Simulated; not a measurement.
# BeSe, a composed functional: a self-consistent calculation at fixed positions

Program: an electronic-structure code (development build), plane waves with its own PAW datasets. The cell is a known structure type with other elements put in, at an estimated volume. It was generated, and needn't be a real material.

## Input

Lengths are in Å, energies in eV and positions fractional. Keys for the starting density, mixing and convergence are left out.

```yaml
crystal:
  lattice:
    - [0.0, 2.58947, 2.58947]
    - [2.58947, 0.0, 2.58947]
    - [2.58947, 2.58947, 0.0]
  atoms:
    - { symbol: Be, position: [0.0, 0.0, 0.0] }
    - { symbol: Se, position: [0.25, 0.25, 0.25] }
kpoints:
  mp_grid: { grid: [6, 6, 6], shift: [0.0, 0.0, 0.0] }
magnetization:
  spin_polarized: false
scf:
  occupations: { method: fermi_dirac }
  lower_state_search: "off"
hamiltonian:
  pseudopotentials: { kind: paw }
  xc:
    exchange: { pbe: { weight: 1.0, kappa: 0.904, mu: 0.1578 } }
    correlation: { pbe: { weight: 1.0, beta: 0.0679 } }
basis:
  ecutwfc: 420
```

## Result

- Free energy: -5529.6720 eV per cell, -2764.8360 eV per atom (its zero depends on the PAW datasets)
- Energy extrapolated to zero smearing: -5529.6720 eV per cell
- Valence electrons: 18
- k-points at the start of the run: 16
- Spin: not polarised

Electrons near each atom are the smooth valence density's integral over a sphere (radii in Å: Be 1.31, Se 1.40). The spheres may overlap, only waves up to 11 Å⁻¹ are summed, and the values aren't ionic charges.

| Atom | Electrons |
|---|---|
| Be 1 | 2.09 |
| Se 2 | 15.20 |

Long-wave Fourier components of the smooth valence density, as its integral over the cell times exp(-iG·r), in electrons:

| h k l | d, Å | Re | Im |
|---|---|---|---|
| 0 0 1 | 2.990 | 0.54 | -10.9 |
| 0 1 0 | 2.990 | 0.54 | -10.9 |
| 1 0 0 | 2.990 | 0.54 | -10.9 |
| 1 1 1 | 2.990 | 0.54 | 10.9 |
| 0 1 1 | 2.590 | -9.49 | 0.00 |
| 1 0 1 | 2.590 | -9.49 | 0.00 |
| 1 1 0 | 2.590 | -9.49 | 0.00 |
| 0 1 -1 | 1.831 | 7.06 | 0.00 |
| 1 0 -1 | 1.831 | 7.06 | 0.00 |
| 1 1 2 | 1.831 | 7.06 | 0.00 |
| 1 2 1 | 1.831 | 7.06 | 0.00 |
| 1 -1 0 | 1.831 | 7.06 | 0.00 |
| 2 1 1 | 1.831 | 7.06 | 0.00 |
| 1 2 2 | 1.562 | -0.11 | -5.85 |

This state isn't known to be the ground state.
